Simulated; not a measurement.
# Si6Ag6Sr3, r2SCAN: a self-consistent calculation at fixed positions

Program: an electronic-structure code (development build), plane waves with its own PAW datasets. The cell is a slab in vacuum. It was generated, and needn't be a real material.

## Input

Lengths are in Å, energies in eV and positions fractional. Keys for the starting density, mixing and convergence are left out.

```yaml
crystal:
  lattice:
    - [8.290176, 0.0, 0.0]
    - [1.156394, -4.324769, 0.0]
    - [0.0, 0.0, 23.47069914]
  atoms:
    - { symbol: Si, position: [0.080919, 0.470938, 0.36245698] }
    - { symbol: Si, position: [0.692153, 0.603919, 0.48042351] }
    - { symbol: Si, position: [0.240509, 0.793312, 0.59497307] }
    - { symbol: Si, position: [0.52085, 0.718941, 0.4130085] }
    - { symbol: Si, position: [0.110193, 0.905411, 0.51911949] }
    - { symbol: Si, position: [0.691312, 0.088684, 0.62712203] }
    - { symbol: Ag, position: [0.188337, 0.893872, 0.41098305] }
    - { symbol: Ag, position: [0.782833, 0.02883, 0.52917432] }
    - { symbol: Ag, position: [0.369964, 0.264557, 0.63784632] }
    - { symbol: Ag, position: [0.399054, 0.300847, 0.36215368] }
    - { symbol: Ag, position: [0.984914, 0.480554, 0.46596938] }
    - { symbol: Ag, position: [0.564913, 0.674324, 0.57590515] }
    - { symbol: Sr, position: [0.809319, 0.094761, 0.38643379] }
    - { symbol: Sr, position: [0.386785, 0.285666, 0.49753223] }
    - { symbol: Sr, position: [0.961727, 0.475747, 0.61191238] }
kpoints:
  mp_grid: { grid: [3, 4, 1], shift: [0.5, 0.5, 0.0] }
magnetization:
  spin_polarized: false
scf:
  occupations: { method: fermi_dirac }
  lower_state_search: "off"
hamiltonian:
  pseudopotentials: { kind: paw }
  xc: r2scan
efield:
  axis: 3
  dipole_correction: true
basis:
  ecutwfc: 500
```

## Result

- Free energy: -60121.6077 eV per cell, -4008.1072 eV per atom (its zero depends on the PAW datasets)
- Energy extrapolated to zero smearing: -60121.4843 eV per cell
- Valence electrons: 168
- k-points at the start of the run: 6
- Spin: not polarised

Electrons near each atom are the smooth valence density's integral over a sphere (radii in Å: Si 1.40, Ag 1.40, Sr 1.40). The spheres may overlap, only waves up to 11 Å⁻¹ are summed, and the values aren't ionic charges.

| Atom | Electrons |
|---|---|
| Si 1 | 3.19 |
| Si 2 | 3.80 |
| Si 3 | 3.55 |
| Si 4 | 3.50 |
| Si 5 | 3.57 |
| Si 6 | 3.22 |
| Ag 7 | 18.20 |
| Ag 8 | 18.33 |
| Ag 9 | 18.08 |
| Ag 10 | 18.08 |
| Ag 11 | 18.31 |
| Ag 12 | 18.23 |
| Sr 13 | 8.07 |
| Sr 14 | 8.12 |
| Sr 15 | 8.07 |

Long-wave Fourier components of the smooth valence density, as its integral over the cell times exp(-iG·r), in electrons:

| h k l | d, Å | Re | Im |
|---|---|---|---|
| 0 0 1 | 23.471 | -139 | -2.17 |
| 0 0 2 | 11.735 | 68.6 | 2.72 |
| 1 0 0 | 8.009 | -9.86 | -9.90 |
| 0 0 3 | 7.824 | 0.89 | -1.25 |
| 1 0 1 | 7.580 | -6.83 | -7.49 |
| 1 0 -1 | 7.580 | 13.1 | 12.4 |
| 1 0 2 | 6.615 | 29.5 | 31.9 |
| 1 0 -2 | 6.615 | -5.79 | -3.52 |
| 0 0 4 | 5.868 | -35.9 | -1.36 |
| 1 0 3 | 5.596 | -45.4 | -49.7 |
| 1 0 -3 | 5.596 | -1.82 | -5.60 |
| 1 0 4 | 4.733 | 45.5 | 51.1 |
| 1 0 -4 | 4.733 | 1.34 | 5.47 |
| 0 0 5 | 4.694 | 30.3 | 3.79 |

This state isn't known to be the ground state.
